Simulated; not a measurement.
# TeClAg3S3, B3LYP: a self-consistent calculation at fixed positions

Program: an electronic-structure code (development build), plane waves with its own PAW datasets. The cell is a known structure type with other elements put in, then strained and with its atoms displaced. It was generated, and needn't be a real material.

## Input

Lengths are in Å, energies in eV and positions fractional. Keys for the starting density, mixing and convergence are left out.

```yaml
crystal:
  lattice:
    - [3.875244, 2.247939, 3.661474]
    - [-3.888162, 2.244267, 3.677436]
    - [-0.009639, -4.474054, 3.658331]
  atoms:
    - { symbol: Te, position: [0.250958, 0.249784, 0.245406] }
    - { symbol: Cl, position: [0.564304, 0.576036, 0.566011] }
    - { symbol: Ag, position: [0.761087, 0.201023, 0.765167] }
    - { symbol: Ag, position: [0.75557, 0.766773, 0.198744] }
    - { symbol: Ag, position: [0.211797, 0.762647, 0.772877] }
    - { symbol: S, position: [0.976843, 0.464874, 0.98149] }
    - { symbol: S, position: [0.966551, 0.97263, 0.457004] }
    - { symbol: S, position: [0.448753, 0.982777, 0.98864] }
kpoints:
  mp_grid: { grid: [2, 2, 2], shift: [0, 0, 0] }
magnetization:
  spin_polarized: false
scf:
  occupations: { method: fermi_dirac, width: 0.0112 }
hamiltonian:
  pseudopotentials: { kind: paw }
  xc: b3lyp
basis:
  ecutwfc: 420
```

## Result

The hybrid ran on the mesh above. Its free energy and density were then corrected to a 3×3×3 mesh, by adding the change that a BLYP run showed between the two meshes.

- Free energy: -33613.3567 eV per cell, -4201.6696 eV per atom (its zero depends on the PAW datasets)
- Valence electrons: 98
- k-points at the start of the run: 8
- Spin: not polarised

Electrons near each atom are the smooth valence density's integral over a sphere (radii in Å: Te 1.40, Cl 1.28, Ag 1.40, S 1.32). The spheres may overlap, only waves up to 11 Å⁻¹ are summed, and the values aren't ionic charges.

| Atom | Electrons |
|---|---|
| Te 1 | 13.99 |
| Cl 2 | 6.31 |
| Ag 3 | 18.11 |
| Ag 4 | 18.20 |
| Ag 5 | 18.16 |
| S 6 | 5.39 |
| S 7 | 5.33 |
| S 8 | 5.46 |

Long-wave Fourier components of the smooth valence density, as its integral over the cell times exp(-iG·r), in electrons:

| h k l | d, Å | Re | Im |
|---|---|---|---|
| 0 1 0 | 5.747 | 7.83 | 7.12 |
| 1 0 0 | 5.733 | 5.20 | 6.41 |
| 0 0 1 | 5.726 | 9.24 | 6.09 |
| 1 1 0 | 4.263 | 2.80 | 2.78 |
| 0 1 1 | 4.261 | 3.08 | 3.31 |
| 1 0 1 | 4.245 | 3.28 | 2.04 |
| 1 0 -1 | 3.882 | -0.47 | -0.92 |
| 1 -1 0 | 3.882 | -0.78 | 1.74 |
| 0 1 -1 | 3.879 | -0.09 | 0.79 |
| 1 1 1 | 3.666 | -15.3 | 52.2 |
| 1 -1 -1 | 3.217 | -10.7 | 46.2 |
| 1 1 -1 | 3.216 | -9.93 | -47.2 |
| 1 -1 1 | 3.209 | -10.6 | -47.4 |
| 0 2 0 | 2.874 | -34.4 | -2.97 |

This state isn't known to be the ground state.
